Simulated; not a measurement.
# KF3Cu, revPBE +U with spin-orbit coupling: a self-consistent calculation at fixed positions

Program: an electronic-structure code (development build), plane waves with its own PAW datasets. The cell is a known structure type with other elements put in, at an estimated volume. It was generated, and needn't be a real material.

## Input

Lengths are in Å, energies in eV and positions fractional. Keys for the starting density, mixing and convergence are left out.

```yaml
crystal:
  lattice:
    - [4.117593, 0.0, 0.0]
    - [0.0, 4.117593, 0.0]
    - [0.0, 0.0, 4.117593]
  atoms:
    - { symbol: K, position: [0.0, 0.0, 0.0] }
    - { symbol: F, position: [0.0, 0.5, 0.5] }
    - { symbol: F, position: [0.5, 0.0, 0.5] }
    - { symbol: F, position: [0.5, 0.5, 0.0] }
    - { symbol: Cu, position: [0.5, 0.5, 0.5], spin: 1, spin_axis: [0.0, 0.0, 1.0] }
kpoints:
  mp_grid: { grid: [5, 5, 5], shift: [0.0, 0.0, 0.0] }
magnetization:
  noncollinear: true
  spin_orbit: true
scf:
  occupations: { method: cold, width: 0.2691 }
hamiltonian:
  pseudopotentials: { kind: paw_fr }
  xc: revpbe
  hubbard:
    projectors: all-electron-ortho-atomic
    sites: [{ species: Cu, l: d, u_eff: 1.21 }]
basis:
  ecutwfc: 420
```

## Result

- Free energy: -10601.4378 eV per cell, -2120.2876 eV per atom (its zero depends on the PAW datasets)
- Energy extrapolated to zero smearing: -10601.4399 eV per cell
- Valence electrons: 49
- k-points at the start of the run: 18
- Spin: spinor wavefunctions
- Total spin moment of the cell: about (0.0, 0.0, 1.1) μB

Electrons near each atom are the smooth valence density's integral over a sphere (radii in Å: K 1.40, F 0.96, Cu 1.40). The spheres may overlap, only waves up to 11 Å⁻¹ are summed, and the values aren't ionic charges. The spin moments are the program's own, under a smooth weight round each atom that overlaps its neighbours', so an atom can show some of a neighbour's spin and they needn't add up to the total.

| Atom | Electrons | Spin moment (x, y, z), μB |
|---|---|---|
| K 1 | 7.81 | 0.00, 0.00, 0.00 |
| F 2 | 6.69 | 0.00, 0.00, 0.13 |
| F 3 | 6.69 | 0.00, 0.00, 0.13 |
| F 4 | 6.69 | 0.00, 0.00, 0.13 |
| Cu 5 | 18.45 | 0.00, 0.00, 0.77 |

Eigenvalues of the Hubbard occupation matrices (spin and orbital together):

- Cu 5 3d: 0.64 0.64 1.00 1.00 1.00 1.00 1.00 1.00 1.00 1.00

Long-wave Fourier components of the smooth valence density, as the integral over the cell of the density times exp(-iG·r), in electrons:

| h k l | d, Å | Re | Im |
|---|---|---|---|
| 0 0 1 | 4.118 | -15.9 | 0.00 |
| 0 1 0 | 4.118 | -15.9 | 0.00 |
| 1 0 0 | 4.118 | -15.9 | 0.00 |
| 0 1 1 | 2.912 | 13.7 | 0.00 |
| 0 1 -1 | 2.912 | 13.7 | 0.00 |
| 1 0 1 | 2.912 | 13.7 | 0.00 |
| 1 0 -1 | 2.912 | 13.7 | 0.00 |
| 1 1 0 | 2.912 | 13.7 | 0.00 |
| 1 -1 0 | 2.912 | 13.7 | 0.00 |
| 1 1 1 | 2.377 | 5.22 | 0.00 |
| 1 1 -1 | 2.377 | 5.22 | 0.00 |
| 1 -1 1 | 2.377 | 5.22 | 0.00 |
| 1 -1 -1 | 2.377 | 5.22 | 0.00 |
| 0 0 2 | 2.059 | 27.1 | 0.00 |

This state isn't known to be the ground state.
